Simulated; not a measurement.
# Tl2Au2P2LuSe5, r2SCAN: a self-consistent calculation at fixed positions

Program: an electronic-structure code (development build), plane waves with its own PAW datasets. The cell is a crystal's, with a point defect. It was generated, and needn't be a real material.

## Input

Lengths are in Å, energies in eV and positions fractional. Keys for the starting density, mixing and convergence are left out.

```yaml
crystal:
  lattice:
    - [6.078452, 3.699672, 0.025452]
    - [5.924915, -3.437476, -0.022288]
    - [-1.977832, -3.657976, -7.494378]
  atoms:
    - { symbol: Tl, position: [0.050132, 0.291674, 0.765087] }
    - { symbol: Tl, position: [0.954457, 0.711247, 0.236859] }
    - { symbol: Au, position: [0.237009, 0.761486, 0.998241] }
    - { symbol: Au, position: [0.761399, 0.236691, 0.002199] }
    - { symbol: P, position: [0.371994, 0.032479, 0.346002] }
    - { symbol: P, position: [0.617214, 0.972572, 0.646242] }
    - { symbol: Lu, position: [0.427733, 0.239551, 0.186042] }
    - { symbol: Se, position: [0.581042, 0.763496, 0.81623] }
    - { symbol: Se, position: [0.995378, 0.806116, 0.676538] }
    - { symbol: Se, position: [0.52407, 0.680385, 0.327789] }
    - { symbol: Se, position: [8.7e-05, 0.19327, 0.327383] }
    - { symbol: Se, position: [0.480221, 0.316621, 0.675153] }
kpoints:
  mp_grid: { grid: [4, 3, 3], shift: [0.5, 0.0, 0.5] }
magnetization:
  spin_polarized: false
scf:
  occupations: { method: fermi_dirac }
  lower_state_search: "off"
hamiltonian:
  pseudopotentials: { kind: paw }
  xc: r2scan
total_charge: 1
basis:
  ecutwfc: 500
```

## Result

- Free energy: -92906.4863 eV per cell, -7742.2072 eV per atom (its zero depends on the PAW datasets)
- Energy extrapolated to zero smearing: -92906.4231 eV per cell
- Valence electrons: 178
- k-points at the start of the run: 18
- Spin: not polarised

Electrons near each atom are the smooth valence density's integral over a sphere (radii in Å: Tl 1.40, Au 1.40, P 1.39, Lu 1.40, Se 1.40). The spheres may overlap, only waves up to 11 Å⁻¹ are summed, and the values aren't ionic charges.

| Atom | Electrons |
|---|---|
| Tl 1 | 11.11 |
| Tl 2 | 11.13 |
| Au 3 | 17.81 |
| Au 4 | 17.80 |
| P 5 | 5.21 |
| P 6 | 5.00 |
| Lu 7 | 22.90 |
| Se 8 | 15.01 |
| Se 9 | 15.06 |
| Se 10 | 15.10 |
| Se 11 | 15.04 |
| Se 12 | 15.14 |

Long-wave Fourier components of the smooth valence density, as its integral over the cell times exp(-iG·r), in electrons:

| h k l | d, Å | Re | Im |
|---|---|---|---|
| 0 0 1 | 7.470 | 19.7 | -7.41 |
| 1 0 -1 | 6.028 | 4.48 | -7.91 |
| 1 1 0 | 5.813 | 14.3 | 7.82 |
| 0 1 0 | 5.785 | 5.26 | -7.75 |
| 1 0 0 | 5.448 | -14.1 | -2.34 |
| 0 1 1 | 5.340 | -14.8 | -3.06 |
| 1 1 -1 | 5.258 | 24.2 | 1.20 |
| 1 0 -2 | 4.181 | 14.2 | -3.02 |
| 1 1 1 | 4.122 | 12.0 | 5.19 |
| 0 1 -1 | 4.064 | 14.9 | -2.09 |
| 0 0 2 | 3.735 | -40.5 | -3.93 |
| 1 0 1 | 3.635 | -13.4 | 4.70 |
| 0 1 2 | 3.625 | -15.2 | 4.62 |
| 1 1 -2 | 3.567 | -22.0 | -6.78 |

This state isn't known to be the ground state.
